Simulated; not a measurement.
# O2Na5SNi, PBE +U: a self-consistent calculation at fixed positions

Program: an electronic-structure code (development build), plane waves with its own PAW datasets. The cell matches entry 1534550 of the Crystallography Open Database, at 0.995 times its volume per atom.

## Input

Lengths are in Å, energies in eV and positions fractional. Keys for the starting density, mixing and convergence are left out.

```yaml
crystal:
  lattice:
    - [4.57442361, 0.0, 0.0]
    - [0.0, 4.57442361, 0.0]
    - [0.0, 0.0, 8.12812622]
  atoms:
    - { symbol: O, position: [0.0, 0.0, 0.2191] }
    - { symbol: O, position: [0.0, 0.0, 0.7809] }
    - { symbol: Na, position: [0.0, 0.5, 0.2575] }
    - { symbol: Na, position: [0.5, 0.0, 0.2575] }
    - { symbol: Na, position: [0.0, 0.5, 0.7425] }
    - { symbol: Na, position: [0.5, 0.0, 0.7425] }
    - { symbol: S, position: [0.5, 0.5, 0.5] }
    - { symbol: Na, position: [0.0, 0.0, 0.5] }
    - { symbol: Ni, position: [0.0, 0.0, 0.0] }
kpoints:
  mp_grid: { grid: [4, 4, 3], shift: [0.5, 0.5, 0.5] }
magnetization:
  spin_polarized: true
scf:
  occupations: { method: fermi_dirac }
hamiltonian:
  pseudopotentials: { kind: paw }
  xc: pbe
  hubbard:
    projectors: all-electron-ortho-atomic
    sites: [{ species: Ni, l: d, u_eff: 5.03 }]
basis:
  ecutwfc: 420
```

## Result

- Free energy: -15312.0016 eV per cell, -1701.3335 eV per atom (its zero depends on the PAW datasets)
- Energy extrapolated to zero smearing: -15312.0015 eV per cell
- Valence electrons: 81
- k-points at the start of the run: 24 (the crystal's symmetry wasn't imposed)
- Spin: collinear
- Total spin moment of the cell: about 1.0 μB

Electrons near each atom are the smooth valence density's integral over a sphere (radii in Å: O 0.95, Na 1.40, S 1.32, Ni 1.38). The spheres may overlap, only waves up to 11 Å⁻¹ are summed, and the values aren't ionic charges. The spin moments are the program's own, from other spheres that don't overlap.

| Atom | Electrons | Spin moment, μB |
|---|---|---|
| O 1 | 5.68 | 0.04 |
| O 2 | 5.68 | 0.04 |
| Na 3 | 8.38 | 0.00 |
| Na 4 | 8.38 | 0.00 |
| Na 5 | 8.38 | 0.00 |
| Na 6 | 8.38 | 0.00 |
| S 7 | 5.26 | 0.00 |
| Na 8 | 8.38 | 0.00 |
| Ni 9 | 18.20 | 0.88 |

Eigenvalues of the Hubbard occupation matrices (spin up; spin down):

- Ni 9 3d: 0.82 0.99 0.99 1.00 1.00; 0.11 0.76 0.99 0.99 0.99

Long-wave Fourier components of the smooth valence density, as its integral over the cell times exp(-iG·r), in electrons:

| h k l | d, Å | Re | Im |
|---|---|---|---|
| 0 0 1 | 8.128 | 3.85 | 0.00 |
| 0 1 0 | 4.574 | 30.0 | 0.00 |
| 1 0 0 | 4.574 | 30.0 | 0.00 |
| 0 0 2 | 4.064 | -12.7 | 0.00 |
| 0 1 1 | 3.986 | 13.9 | 0.00 |
| 0 1 -1 | 3.986 | 13.9 | 0.00 |
| 1 0 1 | 3.986 | 13.9 | 0.00 |
| 1 0 -1 | 3.986 | 13.9 | 0.00 |
| 1 1 0 | 3.235 | 5.89 | 0.00 |
| 1 -1 0 | 3.235 | 6.08 | 0.00 |
| 0 1 2 | 3.038 | 9.01 | 0.00 |
| 0 1 -2 | 3.038 | 9.01 | 0.00 |
| 1 0 2 | 3.038 | 9.01 | 0.00 |
| 1 0 -2 | 3.038 | 9.01 | 0.00 |

This state isn't known to be the ground state.
